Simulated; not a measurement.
# Fe2B2Gd, PBE: a self-consistent calculation at fixed positions

Program: an electronic-structure code (development build), plane waves with its own PAW datasets. The cell is strained, with displaced atoms. It was generated, and needn't be a real material.

## Input

Lengths are in Å, energies in eV and positions fractional. Keys for the starting density, mixing and convergence are left out.

```yaml
crystal:
  lattice:
    - [0.028262, 3.557905, -0.025287]
    - [3.630816, 0.028262, -0.047929]
    - [1.893572, 1.826867, -4.710128]
  atoms:
    - { symbol: Fe, position: [0.704932, 0.248954, 0.553035] }
    - { symbol: Fe, position: [0.243627, 0.71653, 0.506821] }
    - { symbol: B, position: [0.323829, 0.299701, 0.311941] }
    - { symbol: B, position: [0.613948, 0.651055, 0.747575] }
    - { symbol: Gd, position: [0.923914, 0.966042, 0.033139] }
kpoints:
  mp_grid: { grid: [5, 5, 4], shift: [0.5, 0.5, 0.0] }
magnetization:
  spin_polarized: false
scf:
  occupations: { method: fermi_dirac }
  lower_state_search: "off"
hamiltonian:
  pseudopotentials: { kind: paw }
  xc: pbe
basis:
  ecutwfc: 420
```

## Result

- Free energy: -18599.4892 eV per cell, -3719.8978 eV per atom (its zero depends on the PAW datasets)
- Energy extrapolated to zero smearing: -18599.0723 eV per cell
- Valence electrons: 56
- k-points at the start of the run: 51
- Spin: not polarised

Electrons near each atom are the smooth valence density's integral over a sphere (radii in Å: Fe 1.40, B 1.15, Gd 1.40). The spheres may overlap, only waves up to 11 Å⁻¹ are summed, and the values aren't ionic charges.

| Atom | Electrons |
|---|---|
| Fe 1 | 16.46 |
| Fe 2 | 16.48 |
| B 3 | 2.96 |
| B 4 | 2.95 |
| Gd 5 | 16.00 |

Long-wave Fourier components of the smooth valence density, as its integral over the cell times exp(-iG·r), in electrons:

| h k l | d, Å | Re | Im |
|---|---|---|---|
| 0 0 1 | 4.672 | -14.0 | 2.38 |
| 0 1 1 | 3.414 | 15.1 | -0.33 |
| 0 1 0 | 3.353 | 7.39 | 1.96 |
| 1 0 1 | 3.340 | 8.36 | 3.08 |
| 1 0 0 | 3.309 | 5.27 | 4.41 |
| 1 1 1 | 2.560 | -10.5 | 2.86 |
| 1 -1 0 | 2.521 | -9.38 | 1.34 |
| 0 1 2 | 2.396 | 2.28 | 0.01 |
| 1 0 2 | 2.360 | 12.9 | -0.47 |
| 0 0 2 | 2.336 | 23.0 | -9.45 |
| 0 1 -1 | 2.333 | 8.10 | 3.61 |
| 1 0 -1 | 2.327 | 12.4 | 7.39 |
| 1 1 2 | 2.273 | 25.6 | 0.20 |
| 1 -1 -1 | 2.227 | 23.5 | 7.57 |

This state isn't known to be the ground state.
